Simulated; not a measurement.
# Cs2H6B6, a composed functional: a self-consistent calculation at fixed positions

Program: an electronic-structure code (development build), plane waves with its own PAW datasets. The cell is strained, with displaced atoms. It was generated, and needn't be a real material.

## Input

Lengths are in Å, energies in eV and positions fractional. Keys for the starting density, mixing and convergence are left out.

```yaml
crystal:
  lattice:
    - [0.016311, 4.773042, 4.6281]
    - [4.709919, -0.035062, 4.679473]
    - [4.695166, 4.809662, -0.020308]
  atoms:
    - { symbol: Cs, position: [0.252713, 0.245905, 0.253686] }
    - { symbol: Cs, position: [0.74777, 0.746656, 0.750088] }
    - { symbol: H, position: [0.760796, 0.251012, 0.238844] }
    - { symbol: H, position: [0.236482, 0.753244, 0.249687] }
    - { symbol: H, position: [0.247729, 0.757857, 0.75332] }
    - { symbol: H, position: [0.757337, 0.23964, 0.755944] }
    - { symbol: H, position: [0.254261, 0.238766, 0.747958] }
    - { symbol: H, position: [0.754857, 0.760243, 0.249951] }
    - { symbol: B, position: [0.871924, 0.12715, 0.12553] }
    - { symbol: B, position: [0.1315, 0.864458, 0.12152] }
    - { symbol: B, position: [0.132992, 0.873299, 0.870356] }
    - { symbol: B, position: [0.872688, 0.121189, 0.867948] }
    - { symbol: B, position: [0.122044, 0.127025, 0.877056] }
    - { symbol: B, position: [0.873821, 0.87176, 0.135727] }
kpoints:
  mp_grid: { grid: [4, 4, 4], shift: [0.0, 0.0, 0.0] }
magnetization:
  spin_polarized: false
scf:
  occupations: { method: fermi_dirac, width: 0.1471 }
  lower_state_search: "off"
hamiltonian:
  pseudopotentials: { kind: paw }
  xc:
    exchange: { pbe: { weight: 1.0, kappa: 0.786, mu: 0.2112 } }
    correlation: pbesol
basis:
  ecutwfc: 420
```

## Result

- Free energy: -12382.0276 eV per cell, -884.4305 eV per atom (its zero depends on the PAW datasets)
- Energy extrapolated to zero smearing: -12382.0276 eV per cell
- Valence electrons: 42
- k-points at the start of the run: 36
- Spin: not polarised

Electrons near each atom are the smooth valence density's integral over a sphere (radii in Å: Cs 1.40, H 0.66, B 1.15). The spheres may overlap, only waves up to 11 Å⁻¹ are summed, and the values aren't ionic charges.

| Atom | Electrons |
|---|---|
| Cs 1 | 6.69 |
| Cs 2 | 6.69 |
| H 3 | 0.85 |
| H 4 | 0.84 |
| H 5 | 0.87 |
| H 6 | 0.87 |
| H 7 | 0.83 |
| H 8 | 0.89 |
| B 9 | 3.82 |
| B 10 | 3.83 |
| B 11 | 3.88 |
| B 12 | 3.73 |
| B 13 | 3.85 |
| B 14 | 3.89 |

Long-wave Fourier components of the smooth valence density, as its integral over the cell times exp(-iG·r), in electrons:

| h k l | d, Å | Re | Im |
|---|---|---|---|
| 0 1 0 | 5.490 | 10.5 | 0.16 |
| 0 0 1 | 5.467 | 10.2 | 0.02 |
| 1 1 1 | 5.437 | 10.9 | 0.12 |
| 1 0 0 | 5.411 | 10.1 | -0.05 |
| 1 0 1 | 4.809 | -0.44 | -0.03 |
| 0 1 1 | 4.694 | -0.39 | 0.09 |
| 1 1 0 | 4.663 | -0.30 | -0.14 |
| 0 1 -1 | 3.373 | 8.97 | 0.07 |
| 1 1 2 | 3.360 | 9.03 | -0.29 |
| 1 -1 0 | 3.358 | 8.86 | -0.18 |
| 2 1 1 | 3.323 | 8.92 | -0.09 |
| 1 2 1 | 3.320 | 8.92 | 0.82 |
| 1 0 -1 | 3.297 | 8.60 | 0.10 |
| 1 -1 1 | 2.899 | 1.38 | 0.00 |

This state isn't known to be the ground state.
